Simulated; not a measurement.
# Au4Gd4, PBE +U: a self-consistent calculation at fixed positions

Program: an electronic-structure code (development build), plane waves with its own PAW datasets. The cell is strained, with displaced atoms. It was generated, and needn't be a real material.

## Input

Lengths are in Å, energies in eV and positions fractional. Keys for the starting density, mixing and convergence are left out.

```yaml
crystal:
  lattice:
    - [7.199605, 3.744948, 0.219587]
    - [0.071525, 7.346846, -0.010285]
    - [0.112365, -0.005143, 3.618385]
  atoms:
    - { symbol: Au, position: [0.967435, 0.009318, 0.915422] }
    - { symbol: Au, position: [0.060042, 0.417542, 0.99634] }
    - { symbol: Au, position: [0.477486, 0.256064, 0.953108] }
    - { symbol: Au, position: [0.498829, 0.72703, 0.035582] }
    - { symbol: Gd, position: [0.310805, 0.123437, 0.428787] }
    - { symbol: Gd, position: [0.238494, 0.672149, 0.531386] }
    - { symbol: Gd, position: [0.721593, 0.413623, 0.525922] }
    - { symbol: Gd, position: [0.741628, 0.829626, 0.539276] }
kpoints:
  mp_grid: { grid: [3, 3, 5], shift: [0.0, 0.0, 0.5] }
magnetization:
  spin_polarized: true
  magnetic_field: 340.22
scf:
  occupations: { method: fermi_dirac }
hamiltonian:
  pseudopotentials: { kind: paw }
  xc: pbe
  hubbard:
    projectors: all-electron-ortho-atomic
    sites: [{ species: Gd, l: f, u_eff: 3.72 }]
basis:
  ecutwfc: 420
```

## Result

- Free energy: -89930.5749 eV per cell, -11241.3219 eV per atom (its zero depends on the PAW datasets)
- Energy extrapolated to zero smearing: -89930.4736 eV per cell
- Valence electrons: 148
- k-points at the start of the run: 23
- Spin: collinear
- Total spin moment of the cell: about 29.6 μB

Electrons near each atom are the smooth valence density's integral over a sphere (radii in Å: Au 1.40, Gd 1.40). The spheres may overlap, only waves up to 11 Å⁻¹ are summed, and the values aren't ionic charges. The spin moments are the program's own, from other spheres that don't overlap.

| Atom | Electrons | Spin moment, μB |
|---|---|---|
| Au 1 | 17.83 | 0.00 |
| Au 2 | 17.88 | 0.01 |
| Au 3 | 17.98 | 0.00 |
| Au 4 | 18.09 | 0.01 |
| Gd 5 | 15.94 | 7.00 |
| Gd 6 | 15.74 | 7.06 |
| Gd 7 | 15.76 | 7.08 |
| Gd 8 | 15.72 | 7.19 |

Long-wave Fourier components of the smooth valence density, as the integral over the cell of the density times exp(-iG·r), in electrons:

| h k l | d, Å | Re | Im |
|---|---|---|---|
| 1 0 0 | 7.152 | -9.88 | -4.53 |
| 1 1 0 | 6.588 | -4.09 | -2.74 |
| 0 1 0 | 6.482 | -2.93 | -1.15 |
| 2 1 0 | 4.036 | 11.0 | 9.29 |
| 1 -1 0 | 3.964 | 8.97 | 3.19 |
| 1 2 0 | 3.673 | 7.99 | 21.5 |
| 0 0 1 | 3.613 | 5.40 | 10.2 |
| 2 0 0 | 3.576 | 5.24 | 1.19 |
| 1 0 1 | 3.309 | -3.88 | 1.63 |
| 2 2 0 | 3.294 | 17.8 | -0.68 |
| 0 2 0 | 3.241 | -12.4 | 5.50 |
| 1 1 1 | 3.202 | -8.79 | 11.5 |
| 0 1 -1 | 3.199 | -0.30 | -14.6 |
| 1 0 -1 | 3.147 | 10.8 | -12.4 |

This state isn't known to be the ground state.
